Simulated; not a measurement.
# P3Ni6, a composed functional: a self-consistent calculation at fixed positions

Program: an electronic-structure code (development build), plane waves with its own PAW datasets. The cell is strained, with displaced atoms. It was generated, and needn't be a real material.

## Input

Lengths are in Å, energies in eV and positions fractional. Keys for the starting density, mixing and convergence are left out.

```yaml
crystal:
  lattice:
    - [2.916151, 5.037305, -0.007611]
    - [-2.828572, 4.986741, 0.026592]
    - [-0.019674, 0.006304, 3.270516]
  atoms:
    - { symbol: P, position: [0.345189, 0.298164, 0.029281] }
    - { symbol: P, position: [0.647143, 0.679804, 0.936955] }
    - { symbol: Ni, position: [0.41801, 0.575026, 0.482251] }
    - { symbol: Ni, position: [0.596598, 0.990875, 0.481942] }
    - { symbol: Ni, position: [0.994586, 0.394249, 0.506214] }
    - { symbol: Ni, position: [0.782638, 0.224458, 0.008416] }
    - { symbol: Ni, position: [0.254129, 0.02218, 0.980401] }
    - { symbol: Ni, position: [0.974299, 0.757393, 0.012655] }
    - { symbol: P, position: [0.980507, 0.990569, 0.52578] }
kpoints:
  mp_grid: { grid: [2, 2, 4], shift: [0, 0, 0] }
magnetization:
  spin_polarized: false
scf:
  occupations: { method: methfessel_paxton, width: 0.0464 }
hamiltonian:
  pseudopotentials: { kind: paw }
  xc:
    exchange: pbe
    correlation: pbe
    exx: { coeff: 0.444, omega: 0.245 }
basis:
  ecutwfc: 420
```

## Result

The hybrid ran on the mesh above. Its free energy and density were then corrected to a 4×4×6 mesh, by adding the change that a PBE run showed between the two meshes.

- Free energy: -37290.7071 eV per cell, -4143.4119 eV per atom (its zero depends on the PAW datasets)
- Valence electrons: 123
- k-points at the start of the run: 12
- Spin: not polarised

Electrons near each atom are the smooth valence density's integral over a sphere (radii in Å: P 1.39, Ni 1.38). The spheres may overlap, only waves up to 11 Å⁻¹ are summed, and the values aren't ionic charges.

| Atom | Electrons |
|---|---|
| P 1 | 5.49 |
| P 2 | 5.31 |
| Ni 3 | 17.95 |
| Ni 4 | 18.49 |
| Ni 5 | 18.13 |
| Ni 6 | 18.81 |
| Ni 7 | 18.87 |
| Ni 8 | 18.68 |
| P 9 | 5.94 |

Long-wave Fourier components of the smooth valence density, as its integral over the cell times exp(-iG·r), in electrons:

| h k l | d, Å | Re | Im |
|---|---|---|---|
| 1 0 0 | 5.022 | 7.08 | 4.42 |
| 1 1 0 | 5.011 | 1.26 | -1.58 |
| 0 1 0 | 4.946 | 9.30 | -3.74 |
| 0 0 1 | 3.270 | 1.92 | -2.00 |
| 2 1 0 | 2.910 | -25.0 | 1.08 |
| 1 -1 0 | 2.872 | -17.6 | 5.72 |
| 1 2 0 | 2.866 | -32.7 | -1.11 |
| 1 0 -1 | 2.751 | 19.4 | -1.68 |
| 1 1 1 | 2.744 | 19.2 | -0.97 |
| 0 1 1 | 2.744 | 23.1 | 0.43 |
| 1 1 -1 | 2.734 | 10.3 | 1.61 |
| 1 0 1 | 2.730 | 23.1 | 2.03 |
| 0 1 -1 | 2.713 | 21.2 | -1.40 |
| 2 0 0 | 2.511 | 11.5 | 9.78 |

This state isn't known to be the ground state.
